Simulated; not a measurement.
# Re2Ga2Ti2, PBE with spin-orbit coupling: a self-consistent calculation at fixed positions

Program: an electronic-structure code (development build), plane waves with its own PAW datasets. The cell is a known structure type with other elements put in, at an estimated volume. It was generated, and needn't be a real material.

## Input

Lengths are in Å, energies in eV and positions fractional. Keys for the starting density, mixing and convergence are left out.

```yaml
crystal:
  lattice:
    - [3.154449, 0.0, 0.0]
    - [0.0, 3.154449, 0.0]
    - [0.0, 0.0, 7.953771]
  atoms:
    - { symbol: Re, position: [0.75, 0.75, 0.73063] }
    - { symbol: Re, position: [0.25, 0.25, 0.26937] }
    - { symbol: Ga, position: [0.25, 0.25, 0.9146] }
    - { symbol: Ga, position: [0.75, 0.75, 0.0854] }
    - { symbol: Ti, position: [0.75, 0.75, 0.4152] }
    - { symbol: Ti, position: [0.25, 0.25, 0.5848] }
kpoints:
  mp_grid: { grid: [6, 6, 3], shift: [0.0, 0.0, 0.0] }
magnetization:
  noncollinear: true
  spin_orbit: true
scf:
  occupations: { method: fermi_dirac }
hamiltonian:
  pseudopotentials: { kind: paw_fr }
  xc: pbe
basis:
  ecutwfc: 420
```

## Result

- Free energy: -34354.5181 eV per cell, -5725.7530 eV per atom (its zero depends on the PAW datasets)
- Energy extrapolated to zero smearing: -34354.4697 eV per cell
- Valence electrons: 80
- k-points at the start of the run: 20
- Spin: spinor wavefunctions, with every site's spin moment under 0.01 μB

Electrons near each atom are the smooth valence density's integral over a sphere (radii in Å: Re 1.40, Ga 1.40, Ti 1.40). The spheres may overlap, only waves up to 11 Å⁻¹ are summed, and the values aren't ionic charges.

| Atom | Electrons |
|---|---|
| Re 1 | 14.14 |
| Re 2 | 14.14 |
| Ga 3 | 12.61 |
| Ga 4 | 12.61 |
| Ti 5 | 11.93 |
| Ti 6 | 11.93 |

Long-wave Fourier components of the smooth valence density, as its integral over the cell times exp(-iG·r), in electrons:

| h k l | d, Å | Re | Im |
|---|---|---|---|
| 0 0 1 | 7.954 | -1.45 | 0.00 |
| 0 0 2 | 3.977 | -1.92 | 0.00 |
| 0 1 1 | 2.932 | 0.49 | 0.00 |
| 0 1 -1 | 2.932 | -0.49 | 0.00 |
| 1 0 1 | 2.932 | 0.49 | 0.00 |
| 1 0 -1 | 2.932 | -0.49 | 0.00 |
| 0 0 3 | 2.651 | 4.94 | 0.00 |
| 0 1 2 | 2.471 | 6.59 | 0.00 |
| 0 1 -2 | 2.471 | -6.59 | 0.00 |
| 1 0 2 | 2.471 | 6.59 | 0.00 |
| 1 0 -2 | 2.471 | -6.59 | 0.00 |
| 1 1 0 | 2.231 | -37.1 | 0.00 |
| 1 -1 0 | 2.231 | 37.1 | 0.00 |
| 1 1 1 | 2.148 | -2.18 | 0.00 |

This state isn't known to be the ground state.
